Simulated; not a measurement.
# TiPbO3, a composed functional: a self-consistent calculation at fixed positions

Program: an electronic-structure code (development build), plane waves with its own PAW datasets. The cell matches entry 1525905 of the Crystallography Open Database, at 0.995 times its volume per atom.

## Input

Lengths are in Å, energies in eV and positions fractional. Keys for the starting density, mixing and convergence are left out.

```yaml
crystal:
  lattice:
    - [3.89376731, 0.0, 0.0]
    - [0.0, 3.89376731, 0.0]
    - [0.0, 0.0, 4.14404841]
  atoms:
    - { symbol: Ti, position: [0.0, 0.0, 0.0337], spin: 1.0 }
    - { symbol: Pb, position: [0.5, 0.5, 0.5] }
    - { symbol: O, position: [0.0, 0.0, 0.6088] }
    - { symbol: O, position: [0.5, 0.0, 0.1123] }
    - { symbol: O, position: [0.0, 0.5, 0.1123] }
kpoints:
  mp_grid: { grid: [3, 3, 3], shift: [0, 0, 0] }
magnetization:
  spin_polarized: true
scf:
  occupations: { method: fermi_dirac }
hamiltonian:
  pseudopotentials: { kind: paw }
  xc:
    exchange: pbe
    correlation: pbe
    exx: { coeff: 0.398, omega: 0.184 }
basis:
  ecutwfc: 420
```

## Result

The hybrid ran on the mesh above. Its free energy and density were then corrected to a 5×5×4 mesh, by adding the change that a PBE run showed between the two meshes.

- Free energy: -16116.6309 eV per cell, -3223.3262 eV per atom (its zero depends on the PAW datasets)
- Valence electrons: 44
- k-points at the start of the run: 6
- Spin: collinear, with every site's spin moment under 0.01 μB

Electrons near each atom are the smooth valence density's integral over a sphere (radii in Å: Ti 1.40, Pb 1.40, O 0.95). The spheres may overlap, only waves up to 11 Å⁻¹ are summed, and the values aren't ionic charges.

| Atom | Electrons |
|---|---|
| Ti 1 | 11.95 |
| Pb 2 | 11.78 |
| O 3 | 5.77 |
| O 4 | 5.78 |
| O 5 | 5.78 |

Long-wave Fourier components of the smooth valence density, as its integral over the cell times exp(-iG·r), in electrons:

| h k l | d, Å | Re | Im |
|---|---|---|---|
| 0 0 1 | 4.144 | 2.81 | -5.25 |
| 0 1 0 | 3.894 | 4.27 | 0.00 |
| 1 0 0 | 3.894 | 4.27 | 0.00 |
| 0 1 1 | 2.838 | 10.3 | 1.34 |
| 0 1 -1 | 2.838 | 10.3 | -1.34 |
| 1 0 1 | 2.838 | 10.3 | 1.34 |
| 1 0 -1 | 2.838 | 10.3 | -1.34 |
| 1 1 0 | 2.753 | 9.08 | 0.00 |
| 1 -1 0 | 2.753 | 9.08 | 0.00 |
| 1 1 1 | 2.293 | -8.31 | 5.91 |
| 1 1 -1 | 2.293 | -8.31 | -5.91 |
| 1 -1 1 | 2.293 | -8.31 | 5.91 |
| 1 -1 -1 | 2.293 | -8.31 | -5.91 |
| 0 0 2 | 2.072 | 10.7 | -11.6 |

This state isn't known to be the ground state.
